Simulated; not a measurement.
# SiK2F6, r2SCAN: a self-consistent calculation at fixed positions

Program: an electronic-structure code (development build), plane waves with its own PAW datasets. The cell is strained, with displaced atoms. It was generated, and needn't be a real material.

## Input

Lengths are in Å, energies in eV and positions fractional. Keys for the starting density, mixing and convergence are left out.

```yaml
crystal:
  lattice:
    - [0.017218, 3.960897, 3.938554]
    - [3.891359, 0.023825, 3.931946]
    - [3.890725, 3.953657, 0.024458]
  atoms:
    - { symbol: Si, position: [0.994645, 0.002092, 0.014059] }
    - { symbol: K, position: [0.255025, 0.247749, 0.246312] }
    - { symbol: K, position: [0.744996, 0.740755, 0.762909] }
    - { symbol: F, position: [0.779092, 0.229825, 0.182476] }
    - { symbol: F, position: [0.216467, 0.800228, 0.190246] }
    - { symbol: F, position: [0.19374, 0.798579, 0.793198] }
    - { symbol: F, position: [0.786481, 0.202587, 0.787112] }
    - { symbol: F, position: [0.234696, 0.201178, 0.781125] }
    - { symbol: F, position: [0.770351, 0.798235, 0.222624] }
kpoints:
  mp_grid: { grid: [4, 4, 4], shift: [0.0, 0.0, 0.5] }
magnetization:
  spin_polarized: false
scf:
  occupations: { method: fermi_dirac }
  lower_state_search: "off"
hamiltonian:
  pseudopotentials: { kind: paw }
  xc: r2scan
basis:
  ecutwfc: 500
```

## Result

- Free energy: -8595.1184 eV per cell, -955.0132 eV per atom (its zero depends on the PAW datasets)
- Energy extrapolated to zero smearing: -8595.1184 eV per cell
- Valence electrons: 64
- k-points at the start of the run: 32
- Spin: not polarised

Electrons near each atom are the smooth valence density's integral over a sphere (radii in Å: Si 1.40, K 1.40, F 0.96). The spheres may overlap, only waves up to 11 Å⁻¹ are summed, and the values aren't ionic charges.

| Atom | Electrons |
|---|---|
| Si 1 | 9.45 |
| K 2 | 7.85 |
| K 3 | 7.85 |
| F 4 | 6.92 |
| F 5 | 6.91 |
| F 6 | 6.88 |
| F 7 | 6.84 |
| F 8 | 6.84 |
| F 9 | 6.85 |

Long-wave Fourier components of the smooth valence density, as the integral over the cell of the density times exp(-iG·r), in electrons:

| h k l | d, Å | Re | Im |
|---|---|---|---|
| 1 1 1 | 4.548 | 11.3 | 0.29 |
| 1 0 0 | 4.521 | 9.03 | 0.29 |
| 0 1 0 | 4.511 | 12.0 | -0.33 |
| 0 0 1 | 4.510 | 13.0 | 0.51 |
| 1 0 1 | 3.945 | 2.99 | 1.25 |
| 1 1 0 | 3.923 | 2.52 | -0.52 |
| 0 1 1 | 3.882 | 3.37 | 0.54 |
| 2 1 1 | 2.793 | 1.00 | 1.70 |
| 1 1 2 | 2.773 | 3.13 | -3.11 |
| 0 1 -1 | 2.771 | 2.38 | -0.49 |
| 1 2 1 | 2.766 | 2.25 | 1.19 |
| 1 -1 0 | 2.761 | 2.02 | -2.11 |
| 1 0 -1 | 2.753 | 1.72 | -0.52 |
| 2 1 2 | 2.383 | -0.97 | -0.08 |

This state isn't known to be the ground state.
